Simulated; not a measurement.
# Re2Pr2Al5Sb5, PBE: a self-consistent calculation at fixed positions

Program: an electronic-structure code (development build), plane waves with its own PAW datasets. The cell is a stack of two films. It was generated, and needn't be a real material.

## Input

Lengths are in Å, energies in eV and positions fractional. Keys for the starting density, mixing and convergence are left out.

```yaml
crystal:
  lattice:
    - [4.202256, -0.021946, 0.030596]
    - [2.120134, -3.661823, 0.055266]
    - [0.18463, -0.27849, 24.85311]
  atoms:
    - { symbol: Re, position: [0.422577, 0.684128, 0.086192] }
    - { symbol: Re, position: [0.815421, 0.949137, 0.21496] }
    - { symbol: Pr, position: [0.756157, 0.055467, 0.025866] }
    - { symbol: Pr, position: [0.147464, 0.298039, 0.160899] }
    - { symbol: Al, position: [0.512537, 0.915502, 0.312043] }
    - { symbol: Al, position: [0.864091, 0.308922, 0.456516] }
    - { symbol: Al, position: [0.196459, 0.549651, 0.601334] }
    - { symbol: Al, position: [0.52443, 0.939242, 0.749349] }
    - { symbol: Al, position: [0.848337, 0.299734, 0.885954] }
    - { symbol: Sb, position: [0.901409, 0.223939, 0.343205] }
    - { symbol: Sb, position: [0.150087, 0.619082, 0.487787] }
    - { symbol: Sb, position: [0.553651, 0.952641, 0.632324] }
    - { symbol: Sb, position: [0.85801, 0.308779, 0.789679] }
    - { symbol: Sb, position: [0.16626, 0.631746, 0.938568] }
kpoints:
  mp_grid: { grid: [5, 5, 1], shift: [0.0, 0.5, 0.0] }
magnetization:
  spin_polarized: false
scf:
  occupations: { method: fermi_dirac }
  lower_state_search: "off"
hamiltonian:
  pseudopotentials: { kind: paw }
  xc: pbe
basis:
  ecutwfc: 420
```

## Result

- Free energy: -70708.0252 eV per cell, -5050.5732 eV per atom (its zero depends on the PAW datasets)
- Energy extrapolated to zero smearing: -70707.7730 eV per cell
- Valence electrons: 146
- k-points at the start of the run: 13
- Spin: not polarised

Electrons near each atom are the smooth valence density's integral over a sphere (radii in Å: Re 1.40, Pr 1.40, Al 1.40, Sb 1.40). The spheres may overlap, only waves up to 11 Å⁻¹ are summed, and the values aren't ionic charges.

| Atom | Electrons |
|---|---|
| Re 1 | 13.58 |
| Re 2 | 13.49 |
| Pr 3 | 10.63 |
| Pr 4 | 10.69 |
| Al 5 | 2.25 |
| Al 6 | 2.23 |
| Al 7 | 2.27 |
| Al 8 | 2.06 |
| Al 9 | 2.14 |
| Sb 10 | 13.36 |
| Sb 11 | 13.38 |
| Sb 12 | 13.40 |
| Sb 13 | 13.43 |
| Sb 14 | 13.30 |

Long-wave Fourier components of the smooth valence density, as its integral over the cell times exp(-iG·r), in electrons:

| h k l | d, Å | Re | Im |
|---|---|---|---|
| 0 0 1 | 24.847 | 15.7 | -14.6 |
| 0 0 2 | 12.423 | 3.81 | -12.4 |
| 0 0 3 | 8.282 | -3.12 | -3.27 |
| 0 0 4 | 6.212 | 0.08 | -0.60 |
| 0 0 5 | 4.969 | 7.33 | 3.56 |
| 0 0 6 | 4.141 | 12.0 | 18.2 |
| 1 1 0 | 3.658 | 10.3 | 11.0 |
| 0 1 0 | 3.650 | 3.37 | 0.18 |
| 1 1 1 | 3.631 | 16.4 | -4.80 |
| 1 0 0 | 3.626 | 15.6 | 6.76 |
| 0 1 1 | 3.623 | -4.71 | -3.10 |
| 1 1 -1 | 3.607 | 7.62 | 9.23 |
| 0 1 -1 | 3.600 | -0.98 | 10.1 |
| 1 0 1 | 3.588 | -1.51 | -9.96 |

This state isn't known to be the ground state.
